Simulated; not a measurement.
# Pd2Na4F4, PBE: a self-consistent calculation at fixed positions

Program: an electronic-structure code (development build), plane waves with its own PAW datasets. The cell is a known structure type with other elements put in, then strained and with its atoms displaced. It was generated, and needn't be a real material.

## Input

Lengths are in Å, energies in eV and positions fractional. Keys for the starting density, mixing and convergence are left out.

```yaml
crystal:
  lattice:
    - [2.947534, -0.062197, 0.080509]
    - [1.585589, -5.184829, 0.142151]
    - [-0.236388, 0.166411, -8.657468]
  atoms:
    - { symbol: Pd, position: [0.064819, 0.791959, 0.029293] }
    - { symbol: Pd, position: [0.838288, 0.287494, 0.477203] }
    - { symbol: Na, position: [0.396203, 0.199907, 0.155859] }
    - { symbol: Na, position: [0.594406, 0.802889, 0.655011] }
    - { symbol: Na, position: [0.091038, 0.72916, 0.33569] }
    - { symbol: Na, position: [0.8458, 0.309306, 0.818444] }
    - { symbol: F, position: [0.395052, 0.10172, 0.397337] }
    - { symbol: F, position: [0.551935, 0.974355, 0.905875] }
    - { symbol: F, position: [0.220765, 0.449567, 0.57513] }
    - { symbol: F, position: [0.751486, 0.567931, 0.092649] }
kpoints:
  mp_grid: { grid: [6, 4, 2], shift: [0.5, 0.5, 0.0] }
magnetization:
  spin_polarized: false
scf:
  occupations: { method: fermi_dirac }
  lower_state_search: "off"
hamiltonian:
  pseudopotentials: { kind: paw }
  xc: pbe
basis:
  ecutwfc: 420
```

## Result

- Free energy: -23119.0074 eV per cell, -2311.9007 eV per atom (its zero depends on the PAW datasets)
- Energy extrapolated to zero smearing: -23118.9450 eV per cell
- Valence electrons: 100
- k-points at the start of the run: 24
- Spin: not polarised

Electrons near each atom are the smooth valence density's integral over a sphere (radii in Å: Pd 1.40, Na 1.40, F 0.96). The spheres may overlap, only waves up to 11 Å⁻¹ are summed, and the values aren't ionic charges.

| Atom | Electrons |
|---|---|
| Pd 1 | 18.06 |
| Pd 2 | 18.60 |
| Na 3 | 8.52 |
| Na 4 | 8.42 |
| Na 5 | 8.44 |
| Na 6 | 8.35 |
| F 7 | 6.91 |
| F 8 | 6.81 |
| F 9 | 6.90 |
| F 10 | 6.82 |

Long-wave Fourier components of the smooth valence density, as its integral over the cell times exp(-iG·r), in electrons:

| h k l | d, Å | Re | Im |
|---|---|---|---|
| 0 0 1 | 8.643 | -1.07 | -6.09 |
| 0 1 0 | 5.147 | 1.16 | -1.74 |
| 0 1 -1 | 4.497 | 7.11 | 21.7 |
| 0 1 1 | 4.352 | 9.04 | 19.7 |
| 0 0 2 | 4.322 | 23.3 | -1.84 |
| 0 1 -2 | 3.372 | -11.0 | -9.96 |
| 0 1 2 | 3.251 | 8.48 | 9.73 |
| 0 0 3 | 2.881 | -1.39 | -12.3 |
| 1 1 0 | 2.860 | -4.32 | 1.65 |
| 1 0 0 | 2.799 | 6.57 | 5.15 |
| 1 1 -1 | 2.767 | -11.9 | 8.96 |
| 1 0 -1 | 2.695 | 12.4 | 3.07 |
| 1 1 1 | 2.667 | 10.4 | 6.73 |
| 1 0 1 | 2.631 | -9.44 | -4.70 |

This state isn't known to be the ground state.
